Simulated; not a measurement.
# AgHg2Nb, PBE: a self-consistent calculation at fixed positions

Program: an electronic-structure code (development build), plane waves with its own PAW datasets. The cell is a known structure type with other elements put in, then strained and with its atoms displaced. It was generated, and needn't be a real material.

## Input

Lengths are in Å, energies in eV and positions fractional. Keys for the starting density, mixing and convergence are left out.

```yaml
crystal:
  lattice:
    - [4.088893, -0.011083, 0.002102]
    - [-0.011083, 4.087717, 0.003468]
    - [0.002056, 0.003393, 3.993545]
  atoms:
    - { symbol: Ag, position: [0.969985, 0.009808, 0.050997] }
    - { symbol: Hg, position: [0.013398, 0.533696, 0.536553] }
    - { symbol: Hg, position: [0.561814, 0.054868, 0.521867] }
    - { symbol: Nb, position: [0.445721, 0.483833, 0.933713] }
kpoints:
  mp_grid: { grid: [5, 5, 5], shift: [0.0, 0.0, 0.0] }
magnetization:
  spin_polarized: false
scf:
  occupations: { method: fermi_dirac }
  lower_state_search: "off"
hamiltonian:
  pseudopotentials: { kind: paw }
  xc: pbe
basis:
  ecutwfc: 420
```

## Result

- Free energy: -39765.4875 eV per cell, -9941.3719 eV per atom (its zero depends on the PAW datasets)
- Energy extrapolated to zero smearing: -39765.4399 eV per cell
- Valence electrons: 72
- k-points at the start of the run: 63
- Spin: not polarised

Electrons near each atom are the smooth valence density's integral over a sphere (radii in Å: Ag 1.40, Hg 1.40, Nb 1.40). The spheres may overlap, only waves up to 11 Å⁻¹ are summed, and the values aren't ionic charges.

| Atom | Electrons |
|---|---|
| Ag 1 | 18.43 |
| Hg 2 | 19.09 |
| Hg 3 | 19.09 |
| Nb 4 | 11.61 |

Long-wave Fourier components of the smooth valence density, as its integral over the cell times exp(-iG·r), in electrons:

| h k l | d, Å | Re | Im |
|---|---|---|---|
| 1 0 0 | 4.089 | 7.43 | 4.30 |
| 0 1 0 | 4.088 | 5.56 | -3.80 |
| 0 0 1 | 3.994 | -7.46 | 4.41 |
| 1 -1 0 | 2.899 | -5.90 | 3.57 |
| 1 1 0 | 2.883 | -2.50 | 15.9 |
| 0 1 1 | 2.859 | 5.99 | -7.31 |
| 1 0 1 | 2.858 | 6.43 | -8.31 |
| 1 0 -1 | 2.856 | 4.01 | 1.76 |
| 0 1 -1 | 2.854 | 5.94 | 7.80 |
| 1 -1 -1 | 2.346 | 32.0 | 8.90 |
| 1 -1 1 | 2.345 | 33.1 | -0.48 |
| 1 1 1 | 2.340 | 27.5 | -10.5 |
| 1 1 -1 | 2.335 | 31.5 | -1.54 |
| 2 0 0 | 2.044 | 24.6 | -1.34 |

This state isn't known to be the ground state.
